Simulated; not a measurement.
# Rh3BY, r2SCAN: a self-consistent calculation at fixed positions

Program: an electronic-structure code (development build), plane waves with its own PAW datasets. The cell is a known structure type with other elements put in, at an estimated volume. It was generated, and needn't be a real material.

## Input

Lengths are in Å, energies in eV and positions fractional. Keys for the starting density, mixing and convergence are left out.

```yaml
crystal:
  lattice:
    - [4.234929, 0.0, 0.0]
    - [0.0, 4.234929, 0.0]
    - [0.0, 0.0, 4.234929]
  atoms:
    - { symbol: Rh, position: [0.0, 0.5, 0.5] }
    - { symbol: Rh, position: [0.5, 0.0, 0.5] }
    - { symbol: Rh, position: [0.5, 0.5, 0.0] }
    - { symbol: B, position: [0.5, 0.5, 0.5] }
    - { symbol: "Y", position: [0.0, 0.0, 0.0] }
kpoints:
  mp_grid: { grid: [4, 4, 4], shift: [0.0, 0.0, 0.0] }
magnetization:
  spin_polarized: false
scf:
  occupations: { method: tetrahedron }
  lower_state_search: "off"
hamiltonian:
  pseudopotentials: { kind: paw }
  xc: r2scan
basis:
  ecutwfc: 500
```

## Result

- Free energy: -23266.2165 eV per cell, -4653.2433 eV per atom (its zero depends on the PAW datasets)
- Valence electrons: 65
- k-points at the start of the run: 10
- Spin: not polarised

Electrons near each atom are the smooth valence density's integral over a sphere (radii in Å: Rh 1.40, B 1.15, Y 1.40). The spheres may overlap, only waves up to 11 Å⁻¹ are summed, and the values aren't ionic charges.

| Atom | Electrons |
|---|---|
| Rh 1 | 16.43 |
| Rh 2 | 16.43 |
| Rh 3 | 16.43 |
| B 4 | 3.29 |
| Y 5 | 8.89 |

Long-wave Fourier components of the smooth valence density, as its integral over the cell times exp(-iG·r), in electrons:

| h k l | d, Å | Re | Im |
|---|---|---|---|
| 0 0 1 | 4.235 | -8.12 | 0.00 |
| 0 1 0 | 4.235 | -8.12 | 0.00 |
| 1 0 0 | 4.235 | -8.12 | 0.00 |
| 0 1 1 | 2.994 | -4.21 | 0.00 |
| 0 1 -1 | 2.994 | -4.21 | 0.00 |
| 1 0 1 | 2.994 | -4.21 | 0.00 |
| 1 0 -1 | 2.994 | -4.21 | 0.00 |
| 1 1 0 | 2.994 | -4.21 | 0.00 |
| 1 -1 0 | 2.994 | -4.21 | 0.00 |
| 1 1 1 | 2.445 | 29.3 | 0.00 |
| 1 1 -1 | 2.445 | 29.3 | 0.00 |
| 1 -1 1 | 2.445 | 29.3 | 0.00 |
| 1 -1 -1 | 2.445 | 29.3 | 0.00 |
| 0 0 2 | 2.118 | 25.4 | 0.00 |

This state isn't known to be the ground state.
